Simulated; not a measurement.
# Cs2H4CaI2Cu2, a composed functional +U: a self-consistent calculation at fixed positions

Program: an electronic-structure code (development build), plane waves with its own PAW datasets. The cell is a stack of two films. It was generated, and needn't be a real material.

## Input

Lengths are in Å, energies in eV and positions fractional. Keys for the starting density, mixing and convergence are left out.

```yaml
crystal:
  lattice:
    - [4.465564, 0.033844, -0.077774]
    - [0.033844, 4.420758, -0.010322]
    - [-0.24519, -0.032543, 13.76475]
  atoms:
    - { symbol: Cs, position: [0.076346, 0.398567, 0.076934] }
    - { symbol: Cs, position: [0.574389, 0.883833, 0.311421] }
    - { symbol: H, position: [0.086164, 0.376317, 0.304402] }
    - { symbol: H, position: [0.553553, 0.9114, 0.089724] }
    - { symbol: Ca, position: [0.076135, 0.379073, 0.478175] }
    - { symbol: H, position: [0.567188, 0.40546, 0.471167] }
    - { symbol: H, position: [0.076281, 0.906885, 0.477543] }
    - { symbol: I, position: [0.696733, 0.960047, 0.628508] }
    - { symbol: I, position: [0.19815, 0.476173, 0.843288] }
    - { symbol: Cu, position: [0.220926, 0.976842, 0.73414], spin: 1.0 }
    - { symbol: Cu, position: [0.673854, 0.471454, 0.93876], spin: 1.0 }
kpoints:
  mp_grid: { grid: [4, 4, 2], shift: [0.5, 0.5, 0.0] }
magnetization:
  spin_polarized: true
scf:
  occupations: { method: gaussian, width: 0.2752 }
hamiltonian:
  pseudopotentials: { kind: paw }
  xc: { exchange: { slater: 0.84, pbe: 0.16 }, correlation: lda }
  hubbard:
    projectors: all-electron-ortho-atomic
    sites: [{ species: Cu, l: d, u_eff: 3.86 }]
basis:
  ecutwfc: 420
```

## Result

- Free energy: -40854.3779 eV per cell, -3714.0344 eV per atom (its zero depends on the PAW datasets)
- Energy extrapolated to zero smearing: -40854.3688 eV per cell
- Valence electrons: 104
- k-points at the start of the run: 16
- Spin: collinear, with every site's spin moment under 0.01 μB

Electrons near each atom are the smooth valence density's integral over a sphere (radii in Å: Cs 1.40, H 0.66, Ca 1.40, I 1.40, Cu 1.40). The spheres may overlap, only waves up to 11 Å⁻¹ are summed, and the values aren't ionic charges.

| Atom | Electrons |
|---|---|
| Cs 1 | 6.74 |
| Cs 2 | 6.69 |
| H 3 | 0.59 |
| H 4 | 0.55 |
| Ca 5 | 8.44 |
| H 6 | 0.63 |
| H 7 | 0.64 |
| I 8 | 15.09 |
| I 9 | 15.16 |
| Cu 10 | 18.40 |
| Cu 11 | 18.39 |

Long-wave Fourier components of the smooth valence density, as its integral over the cell times exp(-iG·r), in electrons:

| h k l | d, Å | Re | Im |
|---|---|---|---|
| 0 0 1 | 13.758 | 6.38 | 36.4 |
| 0 0 2 | 6.879 | -2.48 | 9.60 |
| 0 0 3 | 4.586 | 6.70 | 2.94 |
| 1 0 0 | 4.463 | 1.41 | -5.14 |
| 0 1 0 | 4.420 | -5.45 | -4.00 |
| 1 0 -1 | 4.290 | -16.0 | -0.63 |
| 0 1 -1 | 4.214 | -29.6 | -12.6 |
| 0 1 1 | 4.203 | -32.3 | 3.44 |
| 1 0 1 | 4.202 | 8.29 | 2.31 |
| 1 0 -2 | 3.806 | -7.14 | 25.6 |
| 0 1 -2 | 3.726 | -35.6 | 22.9 |
| 0 1 2 | 3.712 | -25.4 | -44.4 |
| 1 0 2 | 3.685 | 7.19 | 23.0 |
| 0 0 4 | 3.440 | 0.88 | 9.87 |

This state isn't known to be the ground state.
